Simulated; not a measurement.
# ISb4N6K, a composed functional: a self-consistent calculation at fixed positions

Program: an electronic-structure code (development build), plane waves with its own PAW datasets. The cell is a known structure type with other elements put in, at an estimated volume. It was generated, and needn't be a real material.

## Input

Lengths are in Å, energies in eV and positions fractional. Keys for the starting density, mixing and convergence are left out.

```yaml
crystal:
  lattice:
    - [2.756453, 4.774317, 0.0]
    - [-2.756453, 4.774317, 0.0]
    - [0.0, 0.0, 9.571642]
  atoms:
    - { symbol: I, position: [0.0, 0.0, 0.0] }
    - { symbol: Sb, position: [0.3333, 0.3334, 0.21503] }
    - { symbol: Sb, position: [0.6666, 0.6667, 0.21503] }
    - { symbol: Sb, position: [0.3333, 0.3334, 0.78497] }
    - { symbol: Sb, position: [0.6667, 0.6667, 0.78497] }
    - { symbol: "N", position: [0.5, 0.5, 0.3209] }
    - { symbol: "N", position: [0.5, 0.0, 0.3209] }
    - { symbol: "N", position: [0.0, 0.5, 0.3209] }
    - { symbol: "N", position: [0.0, 0.5, 0.6791] }
    - { symbol: "N", position: [0.5, 0.0, 0.6791] }
    - { symbol: "N", position: [0.5, 0.5, 0.6791] }
    - { symbol: K, position: [0.0, 0.0, 0.5] }
kpoints:
  mp_grid: { grid: [4, 4, 2], shift: [0.0, 0.0, 0.0] }
magnetization:
  spin_polarized: false
scf:
  occupations: { method: cold, width: 0.0643 }
  lower_state_search: "off"
hamiltonian:
  pseudopotentials: { kind: paw }
  xc: { exchange: r2scan, correlation: pbe }
basis:
  ecutwfc: 500
```

## Result

- Free energy: -37361.8050 eV per cell, -3113.4838 eV per atom (its zero depends on the PAW datasets)
- Energy extrapolated to zero smearing: -37361.8025 eV per cell
- Valence electrons: 116
- k-points at the start of the run: 14
- Spin: not polarised

Electrons near each atom are the smooth valence density's integral over a sphere (radii in Å: I 1.40, Sb 1.40, N 1.02, K 1.40). The spheres may overlap, only waves up to 11 Å⁻¹ are summed, and the values aren't ionic charges.

| Atom | Electrons |
|---|---|
| I 1 | 15.05 |
| Sb 2 | 13.99 |
| Sb 3 | 13.99 |
| Sb 4 | 13.99 |
| Sb 5 | 13.99 |
| N 6 | 5.01 |
| N 7 | 5.01 |
| N 8 | 5.01 |
| N 9 | 5.01 |
| N 10 | 5.01 |
| N 11 | 5.01 |
| K 12 | 7.80 |

Long-wave Fourier components of the smooth valence density, as its integral over the cell times exp(-iG·r), in electrons:

| h k l | d, Å | Re | Im |
|---|---|---|---|
| 0 0 1 | 9.572 | 7.18 | 0.00 |
| 0 0 2 | 4.786 | -38.1 | 0.00 |
| 1 0 0 | 4.774 | -11.7 | 0.00 |
| 1 1 0 | 4.774 | -11.7 | 0.00 |
| 0 1 0 | 4.774 | -11.7 | 0.01 |
| 1 0 1 | 4.272 | 5.16 | 0.01 |
| 1 0 -1 | 4.272 | 5.17 | -0.01 |
| 1 1 1 | 4.272 | 5.16 | -0.01 |
| 1 1 -1 | 4.272 | 5.17 | 0.01 |
| 0 1 1 | 4.272 | 5.16 | 0.00 |
| 0 1 -1 | 4.272 | 5.16 | 0.00 |
| 1 0 2 | 3.380 | 38.7 | 0.00 |
| 1 0 -2 | 3.380 | 38.7 | 0.00 |
| 1 1 2 | 3.380 | 38.7 | 0.00 |

This state isn't known to be the ground state.
